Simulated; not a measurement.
# Zr4Zn2Ge2O8, PBE: a self-consistent calculation at fixed positions

Program: an electronic-structure code (development build), plane waves with its own PAW datasets. The cell is a known structure type with other elements put in, then strained and with its atoms displaced. It was generated, and needn't be a real material.

## Input

Lengths are in Å, energies in eV and positions fractional. Keys for the starting density, mixing and convergence are left out.

```yaml
crystal:
  lattice:
    - [7.166303, 0.069488, 0.010018]
    - [0.053885, 5.606821, -0.040214]
    - [-0.001852, -0.038568, 5.345827]
  atoms:
    - { symbol: Zr, position: [0.776181, 0.677488, 0.965979] }
    - { symbol: Zr, position: [0.263355, 0.30137, 0.533089] }
    - { symbol: Zr, position: [0.501973, 0.201176, 0.99547] }
    - { symbol: Zr, position: [0.006001, 0.802314, 0.535072] }
    - { symbol: Zn, position: [0.026361, 0.207516, 0.984527] }
    - { symbol: Zn, position: [0.509754, 0.796892, 0.518911] }
    - { symbol: Ge, position: [0.226822, 0.676068, 0.981108] }
    - { symbol: Ge, position: [0.729123, 0.337404, 0.470817] }
    - { symbol: O, position: [0.727271, 0.599686, 0.422635] }
    - { symbol: O, position: [0.22022, 0.40914, 0.90403] }
    - { symbol: O, position: [0.578551, 0.160281, 0.426829] }
    - { symbol: O, position: [0.044063, 0.80816, 0.895104] }
    - { symbol: O, position: [0.945236, 0.227755, 0.384094] }
    - { symbol: O, position: [0.444226, 0.770241, 0.84384] }
    - { symbol: O, position: [0.291322, 0.72209, 0.279476] }
    - { symbol: O, position: [0.817297, 0.302737, 0.80635] }
kpoints:
  mp_grid: { grid: [3, 3, 4], shift: [0.0, 0.0, 0.0] }
magnetization:
  spin_polarized: false
scf:
  occupations: { method: tetrahedron }
  lower_state_search: "off"
hamiltonian:
  pseudopotentials: { kind: paw }
  xc: pbe
basis:
  ecutwfc: 420
```

## Result

- Free energy: -36490.9801 eV per cell, -2280.6863 eV per atom (its zero depends on the PAW datasets)
- Valence electrons: 148
- k-points at the start of the run: 19
- Spin: not polarised

Electrons near each atom are the smooth valence density's integral over a sphere (radii in Å: Zr 1.40, Zn 1.40, Ge 1.40, O 0.95). The spheres may overlap, only waves up to 11 Å⁻¹ are summed, and the values aren't ionic charges.

| Atom | Electrons |
|---|---|
| Zr 1 | 10.15 |
| Zr 2 | 10.11 |
| Zr 3 | 9.97 |
| Zr 4 | 10.25 |
| Zn 5 | 11.88 |
| Zn 6 | 11.90 |
| Ge 7 | 16.84 |
| Ge 8 | 17.13 |
| O 9 | 6.05 |
| O 10 | 6.08 |
| O 11 | 6.01 |
| O 12 | 6.09 |
| O 13 | 5.75 |
| O 14 | 5.76 |
| O 15 | 5.78 |
| O 16 | 5.73 |

Long-wave Fourier components of the smooth valence density, as its integral over the cell times exp(-iG·r), in electrons:

| h k l | d, Å | Re | Im |
|---|---|---|---|
| 1 0 0 | 7.165 | 2.46 | -0.67 |
| 0 1 0 | 5.606 | -12.6 | 0.77 |
| 0 0 1 | 5.345 | -0.80 | 9.87 |
| 1 1 0 | 4.457 | 11.5 | -5.84 |
| 1 -1 0 | 4.374 | -15.0 | 2.18 |
| 1 0 1 | 4.287 | 16.2 | -15.8 |
| 1 0 -1 | 4.282 | 8.30 | -23.5 |
| 0 1 -1 | 3.897 | 2.42 | 7.32 |
| 0 1 1 | 3.841 | -6.25 | 5.94 |
| 2 0 0 | 3.583 | -4.37 | -4.42 |
| 1 1 -1 | 3.441 | 1.44 | 14.2 |
| 1 -1 1 | 3.405 | -2.07 | 10.6 |
| 1 1 1 | 3.405 | -2.20 | 5.63 |
| 1 -1 -1 | 3.365 | 2.48 | 3.42 |

This state isn't known to be the ground state.
